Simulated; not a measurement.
# ZnCl2, PBE: a self-consistent calculation at fixed positions

Program: an electronic-structure code (development build), plane waves with its own PAW datasets. The cell is a known structure type with other elements put in, then strained and with its atoms displaced. It was generated, and needn't be a real material.

## Input

Lengths are in Å, energies in eV and positions fractional. Keys for the starting density, mixing and convergence are left out.

```yaml
crystal:
  lattice:
    - [3.742073, 0.028381, 0.002612]
    - [-1.846458, 3.303939, 0.05149]
    - [-0.012225, -2.114987, 5.946275]
  atoms:
    - { symbol: Zn, position: [0.005826, 0.007738, 0.999944] }
    - { symbol: Cl, position: [0.271717, 0.506927, 0.745352] }
    - { symbol: Cl, position: [0.74893, 0.48221, 0.240176] }
kpoints:
  mp_grid: { grid: [6, 6, 3], shift: [0.5, 0.0, 0.5] }
magnetization:
  spin_polarized: false
scf:
  occupations: { method: fermi_dirac }
  lower_state_search: "off"
hamiltonian:
  pseudopotentials: { kind: paw }
  xc: pbe
basis:
  ecutwfc: 420
```

## Result

- Free energy: -5480.9689 eV per cell, -1826.9896 eV per atom (its zero depends on the PAW datasets)
- Energy extrapolated to zero smearing: -5480.9689 eV per cell
- Valence electrons: 26
- k-points at the start of the run: 54
- Spin: not polarised

Electrons near each atom are the smooth valence density's integral over a sphere (radii in Å: Zn 1.40, Cl 1.28). The spheres may overlap, only waves up to 11 Å⁻¹ are summed, and the values aren't ionic charges.

| Atom | Electrons |
|---|---|
| Zn 1 | 10.81 |
| Cl 2 | 6.13 |
| Cl 3 | 6.15 |

Long-wave Fourier components of the smooth valence density, as its integral over the cell times exp(-iG·r), in electrons:

| h k l | d, Å | Re | Im |
|---|---|---|---|
| 0 0 1 | 5.979 | 10.8 | 0.03 |
| 0 1 -1 | 3.243 | 9.10 | -0.43 |
| 1 0 0 | 3.236 | 8.07 | -0.28 |
| 1 -1 0 | 3.195 | 8.53 | 0.11 |
| 0 1 0 | 3.144 | 1.10 | -0.68 |
| 1 0 -1 | 3.064 | 1.28 | 0.49 |
| 1 -1 1 | 3.032 | 1.31 | 0.49 |
| 0 0 2 | 2.990 | 1.47 | -0.63 |
| 1 0 1 | 2.669 | 13.6 | -0.40 |
| 1 -1 -1 | 2.644 | 13.4 | -0.72 |
| 0 1 -2 | 2.627 | 13.4 | -0.70 |
| 0 1 1 | 2.475 | 6.91 | -0.41 |
| 1 0 -2 | 2.401 | 7.42 | -0.28 |
| 1 -1 2 | 2.386 | 7.11 | 0.10 |

This state isn't known to be the ground state.
